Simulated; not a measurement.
# Br4Zn8N4, PBE: a self-consistent calculation at fixed positions

Program: an electronic-structure code (development build), plane waves with its own PAW datasets. The cell is a slab in vacuum. It was generated, and needn't be a real material.

## Input

Lengths are in Å, energies in eV and positions fractional. Keys for the starting density, mixing and convergence are left out.

```yaml
crystal:
  lattice:
    - [5.885469, 0.0, 0.0]
    - [0.023322, 5.984629, 0.0]
    - [0.0, 0.0, 14.717708]
  atoms:
    - { symbol: Br, position: [0.366956, 0.421033, 0.311345] }
    - { symbol: Br, position: [0.857468, 0.608849, 0.438425] }
    - { symbol: Br, position: [0.880585, 0.078338, 0.072561] }
    - { symbol: Br, position: [0.376907, 0.898516, 0.185095] }
    - { symbol: Zn, position: [0.338443, 0.649223, 0.470497] }
    - { symbol: Zn, position: [0.838849, 0.376596, 0.280383] }
    - { symbol: Zn, position: [0.852758, 0.877169, 0.222319] }
    - { symbol: Zn, position: [0.361207, 0.148928, 0.037749] }
    - { symbol: Zn, position: [0.669579, 0.471397, 0.098697] }
    - { symbol: Zn, position: [0.15098, 0.533283, 0.138711] }
    - { symbol: Zn, position: [0.154746, 0.020514, 0.358203] }
    - { symbol: Zn, position: [0.631083, 0.014806, 0.39718] }
    - { symbol: "N", position: [0.369327, 0.432913, 0.061831] }
    - { symbol: "N", position: [0.877313, 0.585885, 0.194625] }
    - { symbol: "N", position: [0.876176, 0.062163, 0.309338] }
    - { symbol: "N", position: [0.367616, 0.943276, 0.443178] }
kpoints:
  mp_grid: { grid: [3, 3, 1], shift: [0.5, 0.0, 0.0] }
magnetization:
  spin_polarized: false
scf:
  occupations: { method: fermi_dirac }
  lower_state_search: "off"
hamiltonian:
  pseudopotentials: { kind: paw }
  xc: pbe
basis:
  ecutwfc: 420
```

## Result

- Free energy: -39220.6972 eV per cell, -2451.2936 eV per atom (its zero depends on the PAW datasets)
- Energy extrapolated to zero smearing: -39220.6957 eV per cell
- Valence electrons: 144
- k-points at the start of the run: 5
- Spin: not polarised

Electrons near each atom are the smooth valence density's integral over a sphere (radii in Å: Br 1.40, Zn 1.40, N 1.02). The spheres may overlap, only waves up to 11 Å⁻¹ are summed, and the values aren't ionic charges.

| Atom | Electrons |
|---|---|
| Br 1 | 6.09 |
| Br 2 | 6.05 |
| Br 3 | 6.12 |
| Br 4 | 6.12 |
| Zn 5 | 11.29 |
| Zn 6 | 11.85 |
| Zn 7 | 12.43 |
| Zn 8 | 11.53 |
| Zn 9 | 11.59 |
| Zn 10 | 11.96 |
| Zn 11 | 11.98 |
| Zn 12 | 11.86 |
| N 13 | 5.01 |
| N 14 | 5.13 |
| N 15 | 5.16 |
| N 16 | 5.03 |

Long-wave Fourier components of the smooth valence density, as its integral over the cell times exp(-iG·r), in electrons:

| h k l | d, Å | Re | Im |
|---|---|---|---|
| 0 0 1 | 14.718 | -0.21 | -91.0 |
| 0 0 2 | 7.359 | 1.27 | -1.39 |
| 0 1 0 | 5.985 | 0.92 | -0.17 |
| 1 0 0 | 5.885 | -0.35 | -0.16 |
| 0 1 1 | 5.544 | -14.8 | -18.5 |
| 0 1 -1 | 5.544 | -14.2 | -16.2 |
| 1 0 1 | 5.465 | 10.6 | -9.70 |
| 1 0 -1 | 5.465 | -8.87 | 12.4 |
| 0 0 3 | 4.906 | -0.84 | -33.3 |
| 0 1 2 | 4.643 | 0.16 | 26.3 |
| 0 1 -2 | 4.643 | -1.60 | -27.9 |
| 1 0 2 | 4.596 | -26.6 | -23.3 |
| 1 0 -2 | 4.596 | -27.1 | -20.5 |
| 1 1 0 | 4.205 | 1.43 | 2.75 |

This state isn't known to be the ground state.
